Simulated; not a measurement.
# BeOs, RPBE: a self-consistent calculation at fixed positions

Program: an electronic-structure code (development build), plane waves with its own PAW datasets. The cell is a known structure type with other elements put in, then strained and with its atoms displaced. It was generated, and needn't be a real material.

## Input

Lengths are in Å, energies in eV and positions fractional. Keys for the starting density, mixing and convergence are left out.

```yaml
crystal:
  lattice:
    - [2.806096, 0.007896, -0.055972]
    - [0.007896, 2.712955, 0.00528]
    - [-0.055972, 0.00528, 2.758702]
  atoms:
    - { symbol: Be, position: [0.968607, 0.020167, 0.967525] }
    - { symbol: Os, position: [0.503054, 0.452851, 0.459515] }
kpoints:
  mp_grid: { grid: [6, 7, 6], shift: [0.5, 0.0, 0.5] }
magnetization:
  spin_polarized: false
scf:
  occupations: { method: fermi_dirac }
  lower_state_search: "off"
hamiltonian:
  pseudopotentials: { kind: paw }
  xc: rpbe
basis:
  ecutwfc: 420
```

## Result

- Free energy: -11491.2295 eV per cell, -5745.6147 eV per atom (its zero depends on the PAW datasets)
- Energy extrapolated to zero smearing: -11491.2082 eV per cell
- Valence electrons: 18
- k-points at the start of the run: 126
- Spin: not polarised

Electrons near each atom are the smooth valence density's integral over a sphere (radii in Å: Be 1.31, Os 1.40). The spheres may overlap, only waves up to 11 Å⁻¹ are summed, and the values aren't ionic charges.

| Atom | Electrons |
|---|---|
| Be 1 | 2.99 |
| Os 2 | 15.24 |

Long-wave Fourier components of the smooth valence density, as its integral over the cell times exp(-iG·r), in electrons:

| h k l | d, Å | Re | Im |
|---|---|---|---|
| 1 0 0 | 2.804 | -7.92 | 0.30 |
| 0 0 1 | 2.757 | -7.51 | -1.98 |
| 0 1 0 | 2.713 | -7.26 | -2.48 |
| 1 0 -1 | 2.007 | 5.02 | -1.37 |
| 1 1 0 | 1.956 | 4.73 | 1.32 |
| 1 -1 0 | 1.944 | 4.58 | -1.44 |
| 0 1 1 | 1.938 | 4.10 | 2.47 |
| 0 1 -1 | 1.930 | 4.74 | 0.17 |
| 1 0 1 | 1.928 | 4.61 | 1.12 |
| 1 1 -1 | 1.614 | -3.24 | -0.07 |
| 1 -1 -1 | 1.612 | -2.74 | 1.71 |
| 1 1 1 | 1.577 | -2.64 | -1.53 |
| 1 -1 1 | 1.566 | -2.99 | 0.13 |
| 2 0 0 | 1.402 | 2.00 | -0.10 |

This state isn't known to be the ground state.
